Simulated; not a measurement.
# PaNa3F8, a composed functional +U: a self-consistent calculation at fixed positions

Program: an electronic-structure code (development build), plane waves with its own PAW datasets. The cell is strained, with displaced atoms. It was generated, and needn't be a real material.

## Input

Lengths are in Å, energies in eV and positions fractional. Keys for the starting density, mixing and convergence are left out.

```yaml
crystal:
  lattice:
    - [-0.004164, 5.483075, 0.050895]
    - [5.548237, -0.004164, -0.032424]
    - [2.804414, 2.688634, -5.421372]
  atoms:
    - { symbol: Pa, position: [0.023226, 0.991562, 0.982668] }
    - { symbol: Na, position: [0.768025, 0.231103, 0.509612] }
    - { symbol: Na, position: [0.221844, 0.773614, 0.516695] }
    - { symbol: F, position: [0.326527, 0.339179, 0.822994] }
    - { symbol: F, position: [0.335573, 0.886922, 0.727523] }
    - { symbol: F, position: [0.870056, 0.883474, 0.786237] }
    - { symbol: F, position: [0.856316, 0.344425, 0.796932] }
    - { symbol: F, position: [0.675668, 0.121698, 0.217527] }
    - { symbol: F, position: [0.65483, 0.670782, 0.188364] }
    - { symbol: F, position: [0.148043, 0.662145, 0.215973] }
    - { symbol: F, position: [0.134481, 0.119759, 0.227455] }
    - { symbol: Na, position: [0.494548, 0.499965, 0.027397] }
kpoints:
  mp_grid: { grid: [4, 4, 4], shift: [0.5, 0.0, 0.0] }
magnetization:
  spin_polarized: false
scf:
  occupations: { method: methfessel_paxton, width: 0.1436 }
  lower_state_search: "off"
hamiltonian:
  pseudopotentials: { kind: paw }
  xc: { exchange: rpw86, correlation: lda }
  hubbard:
    projectors: all-electron-ortho-atomic
    sites: [{ species: Pa, l: f, u_eff: 2.56 }]
basis:
  ecutwfc: 420
```

## Result

- Free energy: -24987.4452 eV per cell, -2082.2871 eV per atom (its zero depends on the PAW datasets)
- Energy extrapolated to zero smearing: -24987.4452 eV per cell
- Valence electrons: 96
- k-points at the start of the run: 32
- Spin: not polarised

Electrons near each atom are the smooth valence density's integral over a sphere (radii in Å: Pa 1.40, Na 1.40, F 0.96). The spheres may overlap, only waves up to 11 Å⁻¹ are summed, and the values aren't ionic charges.

| Atom | Electrons |
|---|---|
| Pa 1 | 9.78 |
| Na 2 | 8.25 |
| Na 3 | 8.42 |
| F 4 | 6.77 |
| F 5 | 6.78 |
| F 6 | 6.82 |
| F 7 | 6.74 |
| F 8 | 6.74 |
| F 9 | 6.76 |
| F 10 | 6.76 |
| F 11 | 6.75 |
| Na 12 | 8.46 |

Eigenvalues of the Hubbard occupation matrices (for one spin):

- Pa 1 5f: 0.06 0.06 0.06 0.08 0.09 0.10 0.16

Long-wave Fourier components of the smooth valence density, as its integral over the cell times exp(-iG·r), in electrons:

| h k l | d, Å | Re | Im |
|---|---|---|---|
| 0 0 1 | 5.430 | 12.4 | 0.41 |
| 0 1 1 | 4.964 | -0.90 | 0.84 |
| 1 0 0 | 4.931 | 6.33 | -1.74 |
| 0 1 0 | 4.917 | 8.10 | 0.33 |
| 1 0 1 | 4.858 | 1.25 | 3.49 |
| 1 -1 0 | 3.902 | 0.30 | -0.64 |
| 1 1 1 | 3.897 | -0.91 | 1.40 |
| 1 -1 -1 | 3.202 | 26.2 | 2.88 |
| 1 1 0 | 3.173 | 26.5 | -0.52 |
| 1 1 2 | 3.159 | 17.1 | -3.53 |
| 1 -1 1 | 3.137 | 30.2 | -1.03 |
| 0 1 2 | 3.048 | 2.62 | -0.63 |
| 1 0 -1 | 3.047 | -5.26 | -1.32 |
| 0 1 -1 | 3.015 | -8.60 | -2.98 |

This state isn't known to be the ground state.
